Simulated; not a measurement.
# Bi4S4Br4, PBE: a self-consistent calculation at fixed positions

Program: an electronic-structure code (development build), plane waves with its own PAW datasets. The cell is a slab in vacuum. It was generated, and needn't be a real material.

## Input

Lengths are in Å, energies in eV and positions fractional. Keys for the starting density, mixing and convergence are left out.

```yaml
crystal:
  lattice:
    - [4.019671, 0.0, 0.0]
    - [-0.366957, -9.654368, 0.0]
    - [0.0, 0.0, 17.728877]
  atoms:
    - { symbol: Bi, position: [0.194768, 0.13761, 0.129814] }
    - { symbol: Bi, position: [0.848048, 0.865931, 0.435836] }
    - { symbol: Bi, position: [0.236707, 0.354345, 0.365872] }
    - { symbol: Bi, position: [0.784347, 0.621131, 0.236814] }
    - { symbol: S, position: [0.249096, 0.034113, 0.425475] }
    - { symbol: S, position: [0.780908, 0.950353, 0.159892] }
    - { symbol: S, position: [0.200061, 0.475561, 0.196614] }
    - { symbol: S, position: [0.765794, 0.541239, 0.385006] }
    - { symbol: Br, position: [0.295498, 0.821683, 0.284714] }
    - { symbol: Br, position: [0.758974, 0.179255, 0.313633] }
    - { symbol: Br, position: [0.226045, 0.691838, 0.071836] }
    - { symbol: Br, position: [0.776944, 0.327444, 0.086799] }
kpoints:
  mp_grid: { grid: [5, 2, 1], shift: [0.5, 0.0, 0.0] }
magnetization:
  spin_polarized: false
scf:
  occupations: { method: fermi_dirac }
  lower_state_search: "off"
hamiltonian:
  pseudopotentials: { kind: paw }
  xc: pbe
basis:
  ecutwfc: 420
```

## Result

- Free energy: -64326.8760 eV per cell, -5360.5730 eV per atom (its zero depends on the PAW datasets)
- Energy extrapolated to zero smearing: -64326.8053 eV per cell
- Valence electrons: 112
- k-points at the start of the run: 6
- Spin: not polarised

Electrons near each atom are the smooth valence density's integral over a sphere (radii in Å: Bi 1.40, S 1.32, Br 1.40). The spheres may overlap, only waves up to 11 Å⁻¹ are summed, and the values aren't ionic charges.

| Atom | Electrons |
|---|---|
| Bi 1 | 12.69 |
| Bi 2 | 12.80 |
| Bi 3 | 12.68 |
| Bi 4 | 12.77 |
| S 5 | 5.37 |
| S 6 | 5.16 |
| S 7 | 5.33 |
| S 8 | 5.27 |
| Br 9 | 6.06 |
| Br 10 | 6.12 |
| Br 11 | 5.90 |
| Br 12 | 6.10 |

Long-wave Fourier components of the smooth valence density, as its integral over the cell times exp(-iG·r), in electrons:

| h k l | d, Å | Re | Im |
|---|---|---|---|
| 0 0 1 | 17.729 | -8.49 | -78.4 |
| 0 1 0 | 9.654 | -0.22 | -0.10 |
| 0 0 2 | 8.864 | -12.3 | 5.66 |
| 0 1 1 | 8.479 | -4.77 | -1.04 |
| 0 1 -1 | 8.479 | -2.44 | -11.2 |
| 0 1 2 | 6.529 | 9.49 | -4.45 |
| 0 1 -2 | 6.529 | 16.0 | 2.68 |
| 0 0 3 | 5.910 | -4.21 | -26.0 |
| 0 1 3 | 5.040 | -24.3 | -18.5 |
| 0 1 -3 | 5.040 | -1.23 | 7.06 |
| 0 2 0 | 4.827 | -2.54 | 0.39 |
| 0 2 1 | 4.658 | -9.63 | -18.1 |
| 0 2 -1 | 4.658 | -0.55 | -20.3 |
| 0 0 4 | 4.432 | -19.3 | 8.58 |

This state isn't known to be the ground state.
